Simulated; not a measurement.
# Se8Rb2Nd4Cu2, r2SCAN: a self-consistent calculation at fixed positions

Program: an electronic-structure code (development build), plane waves with its own PAW datasets. The cell is a known structure type with other elements put in, then strained and with its atoms displaced. It was generated, and needn't be a real material.

## Input

Lengths are in Å, energies in eV and positions fractional. Keys for the starting density, mixing and convergence are left out.

```yaml
crystal:
  lattice:
    - [4.131877, 0.110117, -0.224977]
    - [1.877457, -6.656351, -0.17767]
    - [0.770712, -0.130456, -14.141368]
  atoms:
    - { symbol: Se, position: [0.021225, 0.998412, 0.996129] }
    - { symbol: Se, position: [0.007723, 5.2e-05, 0.503885] }
    - { symbol: Rb, position: [0.126048, 0.790995, 0.747091] }
    - { symbol: Rb, position: [0.89458, 0.219574, 0.250302] }
    - { symbol: Nd, position: [0.344804, 0.283919, 0.934108] }
    - { symbol: Nd, position: [0.644838, 0.728784, 0.436026] }
    - { symbol: Nd, position: [0.609996, 0.731128, 0.066624] }
    - { symbol: Nd, position: [0.371791, 0.258572, 0.564021] }
    - { symbol: Se, position: [0.262937, 0.479845, 0.387543] }
    - { symbol: Se, position: [0.749128, 0.527902, 0.889616] }
    - { symbol: Se, position: [0.745661, 0.525944, 0.606627] }
    - { symbol: Se, position: [0.276087, 0.470819, 0.113678] }
    - { symbol: Se, position: [0.41312, 0.154834, 0.751148] }
    - { symbol: Se, position: [0.589167, 0.841344, 0.248936] }
    - { symbol: Cu, position: [0.858533, 0.329759, 0.752619] }
    - { symbol: Cu, position: [0.158488, 0.660774, 0.253043] }
kpoints:
  mp_grid: { grid: [5, 3, 2], shift: [0.0, 0.0, 0.5] }
magnetization:
  spin_polarized: false
scf:
  occupations: { method: fermi_dirac }
  lower_state_search: standard
hamiltonian:
  pseudopotentials: { kind: paw }
  xc: r2scan
basis:
  ecutwfc: 500
```

## Result

- Free energy: -93038.3951 eV per cell, -5814.8997 eV per atom (its zero depends on the PAW datasets)
- Energy extrapolated to zero smearing: -93037.7279 eV per cell
- Valence electrons: 240
- k-points at the start of the run: 15
- Spin: not polarised

Electrons near each atom are the smooth valence density's integral over a sphere (radii in Å: Se 1.40, Rb 1.40, Nd 1.40, Cu 1.40). The spheres may overlap, only waves up to 11 Å⁻¹ are summed, and the values aren't ionic charges.

| Atom | Electrons |
|---|---|
| Se 1 | 15.20 |
| Se 2 | 15.20 |
| Rb 3 | 7.53 |
| Rb 4 | 7.53 |
| Nd 5 | 11.67 |
| Nd 6 | 11.64 |
| Nd 7 | 11.66 |
| Nd 8 | 11.61 |
| Se 9 | 15.38 |
| Se 10 | 15.36 |
| Se 11 | 15.29 |
| Se 12 | 15.37 |
| Se 13 | 15.36 |
| Se 14 | 15.34 |
| Cu 15 | 18.78 |
| Cu 16 | 18.91 |

Long-wave Fourier components of the smooth valence density, as its integral over the cell times exp(-iG·r), in electrons:

| h k l | d, Å | Re | Im |
|---|---|---|---|
| 0 0 1 | 14.076 | -0.47 | 0.02 |
| 0 0 2 | 7.038 | -8.13 | 1.07 |
| 0 1 0 | 6.703 | -33.1 | 0.20 |
| 0 1 1 | 6.107 | 51.3 | 2.16 |
| 0 1 -1 | 5.997 | -53.0 | -3.76 |
| 0 1 2 | 4.911 | 13.2 | -1.23 |
| 0 1 -2 | 4.798 | 13.6 | 2.96 |
| 0 0 3 | 4.692 | -1.97 | 3.10 |
| 1 0 0 | 3.992 | 4.52 | -4.62 |
| 1 0 1 | 3.945 | -28.5 | 1.04 |
| 0 1 3 | 3.887 | -12.9 | 1.34 |
| 1 1 0 | 3.868 | -2.95 | -4.07 |
| 1 1 1 | 3.839 | 35.3 | -4.20 |
| 0 1 -3 | 3.802 | 13.8 | 2.70 |

This state isn't known to be the ground state.
